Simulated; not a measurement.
# SnMnF5, PBE +U: a self-consistent calculation at fixed positions

Program: an electronic-structure code (development build), plane waves with its own PAW datasets. The cell is a crystal's, with a point defect. It was generated, and needn't be a real material.

## Input

Lengths are in Å, energies in eV and positions fractional. Keys for the starting density, mixing and convergence are left out.

```yaml
crystal:
  lattice:
    - [2.813511, 4.887904, 0.059041]
    - [-2.603638, 4.766733, -0.022153]
    - [0.000761, -3.199663, 4.608279]
  atoms:
    - { symbol: Sn, position: [0.060565, 0.979379, 0.008389] }
    - { symbol: Mn, position: [0.525176, 0.49144, 0.484535] }
    - { symbol: F, position: [0.383461, 0.808965, 0.172974] }
    - { symbol: F, position: [0.025088, 0.381429, 0.213117] }
    - { symbol: F, position: [0.783908, 0.017342, 0.225006] }
    - { symbol: F, position: [0.958012, 0.548881, 0.715963] }
    - { symbol: F, position: [0.213959, 0.981158, 0.749034] }
kpoints:
  mp_grid: { grid: [4, 4, 4], shift: [0.0, 0.0, 0.0] }
magnetization:
  spin_polarized: true
scf:
  occupations: { method: cold, width: 0.0724 }
hamiltonian:
  pseudopotentials: { kind: paw }
  xc: pbe
  hubbard:
    projectors: all-electron-ortho-atomic
    sites: [{ species: Mn, l: d, u: 2.36, j: 0.95 }]
basis:
  ecutwfc: 420
```

## Result

- Free energy: -13960.6964 eV per cell, -1994.3852 eV per atom (its zero depends on the PAW datasets)
- Energy extrapolated to zero smearing: -13960.6966 eV per cell
- Valence electrons: 64
- k-points at the start of the run: 36
- Spin: collinear
- Total spin moment of the cell: about 4.5 μB

Electrons near each atom are the smooth valence density's integral over a sphere (radii in Å: Sn 1.40, Mn 1.40, F 0.96). The spheres may overlap, only waves up to 11 Å⁻¹ are summed, and the values aren't ionic charges. The spin moments are the program's own, from other spheres that don't overlap.

| Atom | Electrons | Spin moment, μB |
|---|---|---|
| Sn 1 | 13.93 | -0.01 |
| Mn 2 | 13.41 | 4.31 |
| F 3 | 7.03 | 0.00 |
| F 4 | 6.76 | -0.03 |
| F 5 | 6.63 | -0.02 |
| F 6 | 6.64 | -0.02 |
| F 7 | 6.68 | -0.03 |

Eigenvalues of the Hubbard occupation matrices (spin up; spin down):

- Mn 2 3d: 0.99 0.99 1.00 1.00 1.00; 0.01 0.01 0.02 0.08 0.08

Long-wave Fourier components of the smooth valence density, as its integral over the cell times exp(-iG·r), in electrons:

| h k l | d, Å | Re | Im |
|---|---|---|---|
| 0 0 1 | 4.619 | 2.34 | -7.18 |
| 1 0 0 | 4.588 | 8.31 | -5.34 |
| 1 1 -1 | 4.546 | -3.32 | 0.67 |
| 0 1 0 | 4.365 | 2.36 | 4.21 |
| 1 1 0 | 3.971 | 15.8 | -12.4 |
| 1 0 -1 | 3.897 | 12.6 | -11.5 |
| 0 1 -1 | 3.892 | 25.3 | 5.58 |
| 1 0 1 | 2.852 | 20.4 | -1.58 |
| 2 1 -1 | 2.819 | 6.13 | -10.2 |
| 1 1 -2 | 2.805 | 25.1 | -0.67 |
| 0 1 1 | 2.745 | 17.1 | 0.35 |
| 1 2 -1 | 2.713 | 3.16 | 1.18 |
| 1 -1 0 | 2.706 | 4.82 | -2.00 |
| 2 1 0 | 2.430 | -24.7 | -2.56 |

This state isn't known to be the ground state.
